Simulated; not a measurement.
# Pd3LuB, r2SCAN0: a self-consistent calculation at fixed positions

Program: an electronic-structure code (development build), plane waves with its own PAW datasets. The cell is strained, with displaced atoms. It was generated, and needn't be a real material.

## Input

Lengths are in Å, energies in eV and positions fractional. Keys for the starting density, mixing and convergence are left out.

```yaml
crystal:
  lattice:
    - [4.01107, 0.082783, 0.058335]
    - [0.082783, 4.057425, 0.006979]
    - [0.058335, 0.006979, 4.161627]
  atoms:
    - { symbol: Pd, position: [0.004078, 0.502775, 0.504133] }
    - { symbol: Pd, position: [0.500581, 0.995069, 0.45534] }
    - { symbol: Pd, position: [0.51723, 0.501659, 0.992587] }
    - { symbol: Lu, position: [0.043724, 0.003235, 0.001353] }
    - { symbol: B, position: [0.525811, 0.455526, 0.490664] }
kpoints:
  mp_grid: { grid: [3, 3, 3], shift: [0, 0, 0] }
magnetization:
  spin_polarized: false
scf:
  occupations: { method: fermi_dirac }
hamiltonian:
  pseudopotentials: { kind: paw }
  xc: r2scan0
basis:
  ecutwfc: 500
```

## Result

The hybrid ran on the mesh above. Its free energy and density were then corrected to a 5×5×4 mesh, by adding the change that an r2SCAN run showed between the two meshes.

- Free energy: -35851.9434 eV per cell, -7170.3887 eV per atom (its zero depends on the PAW datasets)
- Valence electrons: 82
- k-points at the start of the run: 14
- Spin: not polarised

Electrons near each atom are the smooth valence density's integral over a sphere (radii in Å: Pd 1.40, Lu 1.40, B 1.15). The spheres may overlap, only waves up to 11 Å⁻¹ are summed, and the values aren't ionic charges.

| Atom | Electrons |
|---|---|
| Pd 1 | 17.90 |
| Pd 2 | 17.94 |
| Pd 3 | 17.83 |
| Lu 4 | 22.95 |
| B 5 | 3.67 |

Long-wave Fourier components of the smooth valence density, as its integral over the cell times exp(-iG·r), in electrons:

| h k l | d, Å | Re | Im |
|---|---|---|---|
| 0 0 1 | 4.160 | 4.38 | -3.21 |
| 0 1 0 | 4.055 | 3.89 | -0.13 |
| 1 0 0 | 4.007 | 3.20 | -3.85 |
| 1 0 1 | 2.928 | 5.61 | -0.44 |
| 1 1 0 | 2.910 | 5.89 | -5.92 |
| 0 1 1 | 2.907 | 7.12 | -4.46 |
| 0 1 -1 | 2.900 | 7.00 | 3.71 |
| 1 0 -1 | 2.846 | 5.70 | -6.09 |
| 1 -1 0 | 2.794 | 5.90 | -5.31 |
| 1 1 1 | 2.410 | 41.1 | -3.05 |
| 1 1 -1 | 2.360 | 40.4 | -8.16 |
| 1 -1 1 | 2.339 | 40.3 | -1.96 |
| 1 -1 -1 | 2.300 | 39.5 | -6.96 |
| 0 0 2 | 2.080 | 35.8 | 4.33 |

This state isn't known to be the ground state.
